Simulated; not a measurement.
# Er2Li2Te8, a composed functional: a self-consistent calculation at fixed positions

Program: an electronic-structure code (development build), plane waves with its own PAW datasets. The cell is a known structure type with other elements put in, at an estimated volume. It was generated, and needn't be a real material.

## Input

Lengths are in Å, energies in eV and positions fractional. Keys for the starting density, mixing and convergence are left out.

```yaml
crystal:
  lattice:
    - [6.598488, 0.0, 0.0]
    - [0.0, 6.598488, 0.0]
    - [0.0, 0.0, 8.344737]
  atoms:
    - { symbol: Er, position: [0.25, 0.25, 0.5] }
    - { symbol: Er, position: [0.75, 0.75, 0.5] }
    - { symbol: Li, position: [0.25, 0.25, 0.0] }
    - { symbol: Li, position: [0.75, 0.75, 0.0] }
    - { symbol: Te, position: [0.60778, 0.10778, 0.28475] }
    - { symbol: Te, position: [0.39222, 0.60778, 0.28475] }
    - { symbol: Te, position: [0.89222, 0.39222, 0.28475] }
    - { symbol: Te, position: [0.10778, 0.89222, 0.28475] }
    - { symbol: Te, position: [0.60778, 0.39222, 0.71525] }
    - { symbol: Te, position: [0.39222, 0.89222, 0.71525] }
    - { symbol: Te, position: [0.89222, 0.10778, 0.71525] }
    - { symbol: Te, position: [0.10778, 0.60778, 0.71525] }
kpoints:
  mp_grid: { grid: [3, 3, 2], shift: [0.0, 0.0, 0.5] }
magnetization:
  spin_polarized: false
scf:
  occupations: { method: fermi_dirac, width: 0.034 }
  lower_state_search: standard
hamiltonian:
  pseudopotentials: { kind: paw }
  xc: { exchange: r2scan, correlation: pbesol }
basis:
  ecutwfc: 500
```

## Result

- Free energy: -80671.9042 eV per cell, -6722.6587 eV per atom (its zero depends on the PAW datasets)
- Energy extrapolated to zero smearing: -80671.8001 eV per cell
- Valence electrons: 178
- k-points at the start of the run: 9 (the crystal's symmetry wasn't imposed)
- Spin: not polarised

Electrons near each atom are the smooth valence density's integral over a sphere (radii in Å: Er 1.40, Li 1.40, Te 1.40). The spheres may overlap, only waves up to 11 Å⁻¹ are summed, and the values aren't ionic charges.

| Atom | Electrons |
|---|---|
| Er 1 | 19.94 |
| Er 2 | 19.94 |
| Li 3 | 2.18 |
| Li 4 | 2.18 |
| Te 5 | 14.20 |
| Te 6 | 14.20 |
| Te 7 | 14.20 |
| Te 8 | 14.20 |
| Te 9 | 14.20 |
| Te 10 | 14.20 |
| Te 11 | 14.20 |
| Te 12 | 14.20 |

Long-wave Fourier components of the smooth valence density, as its integral over the cell times exp(-iG·r), in electrons:

| h k l | d, Å | Re | Im |
|---|---|---|---|
| 0 0 1 | 8.345 | -61.3 | 0.00 |
| 1 1 0 | 4.666 | -0.92 | 0.00 |
| 1 -1 0 | 4.666 | 0.92 | 0.00 |
| 0 0 2 | 4.172 | -47.0 | 0.00 |
| 1 1 1 | 4.072 | 22.2 | 0.00 |
| 1 1 -1 | 4.072 | 22.2 | 0.00 |
| 1 -1 1 | 4.072 | -22.2 | 0.00 |
| 1 -1 -1 | 4.072 | -22.2 | 0.00 |
| 0 2 0 | 3.299 | -16.6 | 0.00 |
| 2 0 0 | 3.299 | -16.6 | 0.00 |
| 1 1 2 | 3.110 | -60.4 | 0.00 |
| 1 1 -2 | 3.110 | -60.4 | 0.00 |
| 1 -1 2 | 3.110 | 60.4 | 0.00 |
| 1 -1 -2 | 3.110 | 60.4 | 0.00 |

This state isn't known to be the ground state.
